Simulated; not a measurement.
# Ni5Nd2B4, r2SCAN: a self-consistent calculation at fixed positions

Program: an electronic-structure code (development build), plane waves with its own PAW datasets. The cell is disordered. It was generated, and needn't be a real material.

## Input

Lengths are in Å, energies in eV and positions fractional. Keys for the starting density, mixing and convergence are left out.

```yaml
crystal:
  lattice:
    - [5.409615, -0.199317, 0.05497]
    - [-0.692014, 5.182978, -0.106544]
    - [0.726196, -0.482818, 5.325938]
  atoms:
    - { symbol: Ni, position: [0.131007, 0.792212, 0.723468] }
    - { symbol: Nd, position: [0.9682, 0.121669, 0.447033] }
    - { symbol: Nd, position: [0.46941, 0.901292, 0.218899] }
    - { symbol: Ni, position: [0.559679, 0.843843, 0.706952] }
    - { symbol: Ni, position: [0.834532, 0.600032, 0.462064] }
    - { symbol: Ni, position: [0.001778, 0.406459, 0.899549] }
    - { symbol: Ni, position: [0.42245, 0.415051, 0.523813] }
    - { symbol: B, position: [0.884469, 0.73124, 0.108793] }
    - { symbol: B, position: [0.583775, 0.444454, 0.120098] }
    - { symbol: B, position: [0.149915, 0.508963, 0.227623] }
    - { symbol: B, position: [0.223821, 0.170143, 0.01613] }
kpoints:
  mp_grid: { grid: [4, 4, 4], shift: [0.0, 0.5, 0.5] }
magnetization:
  spin_polarized: false
scf:
  occupations: { method: fermi_dirac, width: 0.024 }
  lower_state_search: standard
hamiltonian:
  pseudopotentials: { kind: paw }
  xc: r2scan
basis:
  ecutwfc: 500
```

## Result

- Free energy: -44531.9192 eV per cell, -4048.3563 eV per atom (its zero depends on the PAW datasets)
- Energy extrapolated to zero smearing: -44531.8951 eV per cell
- Valence electrons: 130
- k-points at the start of the run: 32
- Spin: not polarised

Electrons near each atom are the smooth valence density's integral over a sphere (radii in Å: Ni 1.38, Nd 1.40, B 1.15). The spheres may overlap, only waves up to 11 Å⁻¹ are summed, and the values aren't ionic charges.

| Atom | Electrons |
|---|---|
| Ni 1 | 17.78 |
| Nd 2 | 11.90 |
| Nd 3 | 11.86 |
| Ni 4 | 17.73 |
| Ni 5 | 18.22 |
| Ni 6 | 18.00 |
| Ni 7 | 17.67 |
| B 8 | 2.77 |
| B 9 | 2.47 |
| B 10 | 2.83 |
| B 11 | 2.58 |

Long-wave Fourier components of the smooth valence density, as the integral over the cell of the density times exp(-iG·r), in electrons:

| h k l | d, Å | Re | Im |
|---|---|---|---|
| 0 0 1 | 5.309 | -27.7 | 20.5 |
| 1 0 0 | 5.291 | 7.52 | -1.18 |
| 0 1 0 | 5.127 | -14.9 | 19.9 |
| 1 0 1 | 4.016 | 19.3 | -1.45 |
| 1 -1 0 | 4.001 | -7.19 | 3.41 |
| 0 1 -1 | 3.896 | 21.1 | -7.36 |
| 1 0 -1 | 3.526 | 2.64 | -13.2 |
| 1 -1 1 | 3.511 | -30.9 | 0.94 |
| 0 1 1 | 3.510 | -7.84 | -7.70 |
| 1 1 0 | 3.429 | -17.5 | -11.3 |
| 1 -1 -1 | 2.951 | -19.0 | 22.6 |
| 1 1 1 | 2.899 | -11.4 | -7.41 |
| 1 1 -1 | 2.862 | -7.97 | -10.3 |
| 0 0 2 | 2.654 | 3.89 | 2.18 |

This state isn't known to be the ground state. Spin polarisation was switched off, and a magnetic state may lie much lower.
